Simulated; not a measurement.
# RhMg2Pr, PBE: a self-consistent calculation at fixed positions

Program: an electronic-structure code (development build), plane waves with its own PAW datasets. The cell is a known structure type with other elements put in, then strained and with its atoms displaced. It was generated, and needn't be a real material.

## Input

Lengths are in Å, energies in eV and positions fractional. Keys for the starting density, mixing and convergence are left out.

```yaml
crystal:
  lattice:
    - [-0.074, 3.489776, 3.583979]
    - [3.52279, -0.03796, 3.547939]
    - [3.503505, 3.434451, -0.018675]
  atoms:
    - { symbol: Rh, position: [0.988538, 0.937192, 0.038939] }
    - { symbol: Mg, position: [0.22787, 0.314804, 0.193729] }
    - { symbol: Mg, position: [0.782909, 0.77425, 0.704948] }
    - { symbol: Pr, position: [0.467819, 0.507222, 0.424676] }
kpoints:
  mp_grid: { grid: [4, 5, 5], shift: [0.0, 0.5, 0.0] }
magnetization:
  spin_polarized: false
scf:
  occupations: { method: fermi_dirac }
  lower_state_search: "off"
hamiltonian:
  pseudopotentials: { kind: paw }
  xc: pbe
basis:
  ecutwfc: 420
```

## Result

- Free energy: -17184.2908 eV per cell, -4296.0727 eV per atom (its zero depends on the PAW datasets)
- Energy extrapolated to zero smearing: -17184.0353 eV per cell
- Valence electrons: 50
- k-points at the start of the run: 51
- Spin: not polarised

Electrons near each atom are the smooth valence density's integral over a sphere (radii in Å: Rh 1.40, Mg 1.40, Pr 1.40). The spheres may overlap, only waves up to 11 Å⁻¹ are summed, and the values aren't ionic charges.

| Atom | Electrons |
|---|---|
| Rh 1 | 16.04 |
| Mg 2 | 9.13 |
| Mg 3 | 9.08 |
| Pr 4 | 10.53 |

Long-wave Fourier components of the smooth valence density, as its integral over the cell times exp(-iG·r), in electrons:

| h k l | d, Å | Re | Im |
|---|---|---|---|
| 1 0 0 | 4.145 | 8.19 | -0.77 |
| 0 1 0 | 4.090 | 2.28 | 6.06 |
| 0 0 1 | 4.059 | 6.30 | -6.66 |
| 1 1 1 | 4.031 | 5.21 | -1.76 |
| 1 1 0 | 3.575 | 3.20 | 11.4 |
| 0 1 1 | 3.549 | 3.09 | 4.10 |
| 1 0 1 | 3.480 | 2.84 | -2.04 |
| 1 0 -1 | 2.538 | 24.8 | -2.78 |
| 1 -1 0 | 2.518 | 24.6 | 1.18 |
| 1 2 1 | 2.500 | 23.1 | 3.92 |
| 2 1 1 | 2.499 | 23.8 | 5.24 |
| 0 1 -1 | 2.488 | 21.1 | -3.93 |
| 1 1 2 | 2.453 | 22.5 | 7.39 |
| 2 1 0 | 2.166 | 1.06 | 3.61 |

This state isn't known to be the ground state.
